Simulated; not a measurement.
# S4Tl2In2, PBEsol: a self-consistent calculation at fixed positions

Program: an electronic-structure code (development build), plane waves with its own PAW datasets. The cell is strained, with displaced atoms. It was generated, and needn't be a real material.

## Input

Lengths are in Å, energies in eV and positions fractional. Keys for the starting density, mixing and convergence are left out.

```yaml
crystal:
  lattice:
    - [3.724906, -0.037788, -0.00543]
    - [-1.895178, 3.247385, 0.02635]
    - [-0.021094, 0.10603, 14.391152]
  atoms:
    - { symbol: S, position: [0.347313, 0.73454, 0.589568] }
    - { symbol: S, position: [0.676977, 0.318872, 0.0814] }
    - { symbol: S, position: [0.333353, 0.648869, 0.907174] }
    - { symbol: S, position: [0.647667, 0.366785, 0.412843] }
    - { symbol: Tl, position: [0.31339, 0.666846, 0.246274] }
    - { symbol: Tl, position: [0.642126, 0.321686, 0.746229] }
    - { symbol: In, position: [0.953192, 0.966125, 0.001407] }
    - { symbol: In, position: [0.989509, 0.951195, 0.502157] }
kpoints:
  mp_grid: { grid: [6, 6, 2], shift: [0.0, 0.0, 0.0] }
magnetization:
  spin_polarized: false
scf:
  occupations: { method: fermi_dirac }
  lower_state_search: "off"
hamiltonian:
  pseudopotentials: { kind: paw }
  xc: pbesol
basis:
  ecutwfc: 420
```

## Result

- Free energy: -37184.2646 eV per cell, -4648.0331 eV per atom (its zero depends on the PAW datasets)
- Energy extrapolated to zero smearing: -37184.2590 eV per cell
- Valence electrons: 76
- k-points at the start of the run: 40
- Spin: not polarised

Electrons near each atom are the smooth valence density's integral over a sphere (radii in Å: S 1.32, Tl 1.40, In 1.40). The spheres may overlap, only waves up to 11 Å⁻¹ are summed, and the values aren't ionic charges.

| Atom | Electrons |
|---|---|
| S 1 | 5.51 |
| S 2 | 5.50 |
| S 3 | 5.41 |
| S 4 | 5.46 |
| Tl 5 | 11.17 |
| Tl 6 | 11.19 |
| In 7 | 11.77 |
| In 8 | 11.85 |

Long-wave Fourier components of the smooth valence density, as the integral over the cell of the density times exp(-iG·r), in electrons:

| h k l | d, Å | Re | Im |
|---|---|---|---|
| 0 0 1 | 14.390 | 0.04 | 0.50 |
| 0 0 2 | 7.195 | 9.78 | -1.27 |
| 0 0 3 | 4.797 | 0.22 | 0.07 |
| 0 0 4 | 3.598 | 25.3 | 0.35 |
| 1 -1 0 | 3.255 | 2.02 | -2.66 |
| 0 1 0 | 3.228 | 3.09 | 4.28 |
| 1 0 0 | 3.198 | 1.71 | 1.81 |
| 1 -1 -1 | 3.181 | -7.41 | 3.20 |
| 1 -1 1 | 3.168 | 7.33 | 4.55 |
| 0 1 1 | 3.159 | 7.19 | -0.33 |
| 0 1 -1 | 3.140 | -8.00 | -2.35 |
| 1 0 1 | 3.125 | -6.89 | -0.19 |
| 1 0 -1 | 3.119 | 7.47 | 3.49 |
| 1 -1 -2 | 2.976 | 19.6 | -2.85 |

This state isn't known to be the ground state.
